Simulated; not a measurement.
# Sr2Pd2Ge2, PBE with spin-orbit coupling: a self-consistent calculation at fixed positions

Program: an electronic-structure code (development build), plane waves with its own PAW datasets. The cell is a known structure type with other elements put in, at an estimated volume. It was generated, and needn't be a real material.

## Input

Lengths are in Å, energies in eV and positions fractional. Keys for the starting density, mixing and convergence are left out.

```yaml
crystal:
  lattice:
    - [-2.269175, 3.635316, 3.886844]
    - [4.53835, 0.0, 0.0]
    - [2.269175, 3.635316, -3.886844]
  atoms:
    - { symbol: Sr, position: [0.2064, 0.7064, 0.7936] }
    - { symbol: Sr, position: [0.62735, 0.62735, 0.37265] }
    - { symbol: Pd, position: [0.21675, 0.00243, 0.21189], spin: 1, spin_axis: [0.39222, 0.62835, -0.67182] }
    - { symbol: Pd, position: [0.78811, 0.00243, 0.78325], spin: 1, spin_axis: [0.39222, 0.62835, -0.67182] }
    - { symbol: Ge, position: [0.64588, 0.33353, 0.97882] }
    - { symbol: Ge, position: [0.02118, 0.33353, 0.35412] }
kpoints:
  mp_grid: { grid: [4, 5, 4], shift: [0.5, 0.5, 0.5] }
magnetization:
  noncollinear: true
  spin_orbit: true
scf:
  occupations: { method: fermi_dirac }
hamiltonian:
  pseudopotentials: { kind: paw_fr }
  xc: pbe
basis:
  ecutwfc: 420
```

## Result

- Free energy: -29633.7562 eV per cell, -4938.9594 eV per atom (its zero depends on the PAW datasets)
- Energy extrapolated to zero smearing: -29633.7129 eV per cell
- Valence electrons: 84
- k-points at the start of the run: 80
- Spin: spinor wavefunctions, with every site's spin moment under 0.01 μB

Electrons near each atom are the smooth valence density's integral over a sphere (radii in Å: Sr 1.40, Pd 1.40, Ge 1.40). The spheres may overlap, only waves up to 11 Å⁻¹ are summed, and the values aren't ionic charges.

| Atom | Electrons |
|---|---|
| Sr 1 | 8.12 |
| Sr 2 | 8.19 |
| Pd 3 | 17.32 |
| Pd 4 | 17.32 |
| Ge 5 | 12.98 |
| Ge 6 | 12.98 |

Long-wave Fourier components of the smooth valence density, as its integral over the cell times exp(-iG·r), in electrons:

| h k l | d, Å | Re | Im |
|---|---|---|---|
| 0 0 1 | 5.310 | 8.42 | -6.19 |
| 1 0 0 | 5.310 | 8.42 | 6.19 |
| 1 -1 -1 | 3.919 | 10.8 | -9.34 |
| 0 1 0 | 3.919 | 10.8 | -9.34 |
| 1 0 -1 | 3.887 | 11.3 | 9.05 |
| 0 1 1 | 3.850 | -2.31 | 0.00 |
| 1 -1 0 | 3.850 | -2.31 | 0.00 |
| 1 0 1 | 3.635 | -27.9 | 0.00 |
| 0 1 -1 | 2.735 | 11.6 | -8.17 |
| 1 1 0 | 2.735 | 11.6 | -8.17 |
| 1 -1 -2 | 2.735 | 11.6 | -8.17 |
| 2 -1 -1 | 2.735 | 11.6 | -8.17 |
| 0 1 2 | 2.665 | -16.4 | -18.0 |
| 1 1 1 | 2.665 | -16.4 | 18.0 |

This state isn't known to be the ground state.
